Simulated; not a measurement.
# Ce4Bi2O4, r2SCAN: a self-consistent calculation at fixed positions

Program: an electronic-structure code (development build), plane waves with its own PAW datasets. The cell is a slab in vacuum. It was generated, and needn't be a real material.

## Input

Lengths are in Å, energies in eV and positions fractional. Keys for the starting density, mixing and convergence are left out.

```yaml
crystal:
  lattice:
    - [7.252488, 0.0, 0.0]
    - [0.046349, -5.604453, 0.0]
    - [0.0, 0.0, 16.845591]
  atoms:
    - { symbol: Ce, position: [0.245841, 0.590709, 0.075477] }
    - { symbol: Ce, position: [0.095889, 0.097647, 0.230459] }
    - { symbol: Ce, position: [0.558757, 0.071534, 0.128967] }
    - { symbol: Ce, position: [0.406855, 0.558989, 0.285411] }
    - { symbol: Bi, position: [0.995484, 0.068029, 0.027346] }
    - { symbol: Bi, position: [0.833838, 0.571123, 0.183327] }
    - { symbol: O, position: [0.496334, 0.819172, 0.020239] }
    - { symbol: O, position: [0.323773, 0.302008, 0.174566] }
    - { symbol: O, position: [0.466177, 0.290067, 0.023653] }
    - { symbol: O, position: [0.312884, 0.834545, 0.187749] }
kpoints:
  mp_grid: { grid: [3, 3, 1], shift: [0.0, 0.5, 0.0] }
magnetization:
  spin_polarized: false
scf:
  occupations: { method: fermi_dirac }
  lower_state_search: standard
hamiltonian:
  pseudopotentials: { kind: paw }
  xc: r2scan
basis:
  ecutwfc: 500
```

## Result

- Free energy: -53460.8975 eV per cell, -5346.0898 eV per atom (its zero depends on the PAW datasets)
- Energy extrapolated to zero smearing: -53460.5328 eV per cell
- Valence electrons: 102
- k-points at the start of the run: 5
- Spin: not polarised

Electrons near each atom are the smooth valence density's integral over a sphere (radii in Å: Ce 1.40, Bi 1.40, O 0.95). The spheres may overlap, only waves up to 11 Å⁻¹ are summed, and the values aren't ionic charges.

| Atom | Electrons |
|---|---|
| Ce 1 | 9.23 |
| Ce 2 | 9.36 |
| Ce 3 | 9.33 |
| Ce 4 | 9.29 |
| Bi 5 | 12.79 |
| Bi 6 | 12.89 |
| O 7 | 5.47 |
| O 8 | 5.75 |
| O 9 | 5.49 |
| O 10 | 5.73 |

Long-wave Fourier components of the smooth valence density, as its integral over the cell times exp(-iG·r), in electrons:

| h k l | d, Å | Re | Im |
|---|---|---|---|
| 0 0 1 | 16.846 | 54.6 | -64.6 |
| 0 0 2 | 8.423 | -6.39 | -43.7 |
| 1 0 0 | 7.252 | -5.51 | -17.1 |
| 1 0 1 | 6.661 | -13.0 | -2.51 |
| 1 0 -1 | 6.661 | 10.2 | -10.1 |
| 0 0 3 | 5.615 | -4.54 | -2.81 |
| 0 1 0 | 5.604 | 1.72 | -1.63 |
| 1 0 2 | 5.496 | -3.79 | 3.39 |
| 1 0 -2 | 5.496 | 2.81 | 1.68 |
| 0 1 1 | 5.318 | 10.0 | 2.09 |
| 0 1 -1 | 5.318 | 7.96 | -8.89 |
| 0 1 2 | 4.666 | 11.6 | -6.68 |
| 0 1 -2 | 4.666 | 14.2 | -1.16 |
| 1 1 0 | 4.452 | 6.62 | -4.37 |

This state isn't known to be the ground state.
